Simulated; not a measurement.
# Ge4Hf2, PBE: a self-consistent calculation at fixed positions

Program: an electronic-structure code (development build), plane waves with its own PAW datasets. The cell is a known structure type with other elements put in, then strained and with its atoms displaced. It was generated, and needn't be a real material.

## Input

Lengths are in Å, energies in eV and positions fractional. Keys for the starting density, mixing and convergence are left out.

```yaml
crystal:
  lattice:
    - [3.748204, 0.000182, -0.002387]
    - [1.87374, -7.495573, -0.00868]
    - [0.002367, -0.003742, -3.685241]
  atoms:
    - { symbol: Ge, position: [0.460054, 0.120492, 0.771263] }
    - { symbol: Ge, position: [0.537301, 0.879072, 0.25425] }
    - { symbol: Hf, position: [0.114503, 0.782638, 0.771386] }
    - { symbol: Hf, position: [0.863747, 0.209001, 0.247198] }
    - { symbol: Ge, position: [0.731802, 0.494416, 0.753431] }
    - { symbol: Ge, position: [0.272532, 0.507275, 0.268343] }
kpoints:
  mp_grid: { grid: [5, 3, 5], shift: [0.5, 0.0, 0.0] }
magnetization:
  spin_polarized: false
scf:
  occupations: { method: methfessel_paxton, width: 0.0379 }
  lower_state_search: "off"
hamiltonian:
  pseudopotentials: { kind: paw }
  xc: pbe
basis:
  ecutwfc: 420
```

## Result

- Free energy: -48624.8858 eV per cell, -8104.1476 eV per atom (its zero depends on the PAW datasets)
- Energy extrapolated to zero smearing: -48624.8857 eV per cell
- Valence electrons: 108
- k-points at the start of the run: 38
- Spin: not polarised

Electrons near each atom are the smooth valence density's integral over a sphere (radii in Å: Ge 1.40, Hf 1.40). The spheres may overlap, only waves up to 11 Å⁻¹ are summed, and the values aren't ionic charges.

| Atom | Electrons |
|---|---|
| Ge 1 | 13.28 |
| Ge 2 | 13.26 |
| Hf 3 | 24.13 |
| Hf 4 | 24.14 |
| Ge 5 | 13.19 |
| Ge 6 | 13.20 |

Long-wave Fourier components of the smooth valence density, as its integral over the cell times exp(-iG·r), in electrons:

| h k l | d, Å | Re | Im |
|---|---|---|---|
| 0 1 0 | 7.496 | 3.90 | 0.46 |
| 0 2 0 | 3.748 | -12.7 | -2.09 |
| 0 0 1 | 3.685 | 3.14 | -0.19 |
| 1 0 0 | 3.636 | 3.88 | 1.74 |
| 1 1 0 | 3.636 | 18.0 | 2.91 |
| 0 1 1 | 3.310 | -18.6 | -0.18 |
| 0 1 -1 | 3.304 | 23.3 | 2.02 |
| 1 -1 0 | 2.999 | -27.1 | -0.86 |
| 1 2 0 | 2.998 | -20.5 | -1.29 |
| 0 2 1 | 2.630 | -0.56 | -1.12 |
| 0 2 -1 | 2.625 | -5.37 | -0.13 |
| 1 1 1 | 2.591 | -6.50 | -1.35 |
| 1 0 1 | 2.589 | 9.65 | 1.44 |
| 1 0 -1 | 2.587 | -7.72 | -2.07 |

This state isn't known to be the ground state.
